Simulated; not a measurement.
# PdCoO2, r2SCAN0: a self-consistent calculation at fixed positions

Program: an electronic-structure code (development build), plane waves with its own PAW datasets. The cell matches entry 4515175 of the Crystallography Open Database, at 1.017 times its volume per atom.

## Input

Lengths are in Å, energies in eV and positions fractional. Keys for the starting density, mixing and convergence are left out.

```yaml
crystal:
  lattice:
    - [1.4307125, 0.82602148, 5.99440877]
    - [-1.4307125, 0.82602148, 5.99440877]
    - [0.0, -1.65204296, 5.99440877]
  atoms:
    - { symbol: Pd, position: [0.0, 0.0, 0.0], spin: 1.0 }
    - { symbol: Co, position: [0.5, 0.5, 0.5], spin: -3.0 }
    - { symbol: O, position: [0.11215, 0.11215, 0.11215] }
    - { symbol: O, position: [0.88785, 0.88785, 0.88785] }
kpoints:
  mp_grid: { grid: [4, 4, 4], shift: [0, 0, 0] }
magnetization:
  spin_polarized: true
scf:
  occupations: { method: gaussian, width: 0.0173 }
hamiltonian:
  pseudopotentials: { kind: paw }
  xc: r2scan0
basis:
  ecutwfc: 500
```

## Result

The hybrid ran on the mesh above. Its free energy and density were then corrected to a 7×7×7 mesh, by adding the change that an r2SCAN run showed between the two meshes.

- Free energy: -13249.1417 eV per cell, -3312.2854 eV per atom (its zero depends on the PAW datasets)
- Valence electrons: 47
- Spin: collinear
- Total spin moment of the cell: about -0.2 μB

Electrons near each atom are the smooth valence density's integral over a sphere (radii in Å: Pd 1.40, Co 1.39, O 0.95). The spheres may overlap, only waves up to 11 Å⁻¹ are summed, and the values aren't ionic charges. The spin moments are the program's own, from other spheres that don't overlap.

| Atom | Electrons | Spin moment, μB |
|---|---|---|
| Pd 1 | 17.37 | -0.10 |
| Co 2 | 17.68 | -0.01 |
| O 3 | 5.80 | 0.00 |
| O 4 | 5.80 | 0.00 |

Long-wave Fourier components of the smooth valence density, as its integral over the cell times exp(-iG·r), in electrons:

| h k l | d, Å | Re | Im |
|---|---|---|---|
| 1 1 1 | 5.994 | -5.27 | 0.00 |
| 2 2 2 | 2.997 | 20.0 | 0.00 |
| 0 1 0 | 2.455 | 4.30 | 0.00 |
| 1 0 0 | 2.455 | 4.29 | 0.00 |
| 0 0 1 | 2.455 | 4.29 | 0.00 |
| 0 1 1 | 2.389 | 21.4 | 0.00 |
| 1 0 1 | 2.389 | 21.4 | 0.00 |
| 1 1 0 | 2.389 | 21.4 | 0.00 |
| 1 2 1 | 2.170 | 12.1 | 0.00 |
| 1 1 2 | 2.170 | 12.1 | 0.00 |
| 2 1 1 | 2.170 | 12.1 | 0.00 |
| 1 2 2 | 2.041 | -7.78 | 0.00 |
| 2 1 2 | 2.041 | -7.77 | 0.00 |
| 2 2 1 | 2.041 | -7.78 | 0.00 |

This state isn't known to be the ground state. A hybrid can settle in a wrong state on a partly filled d or f shell, so these values are doubtful.
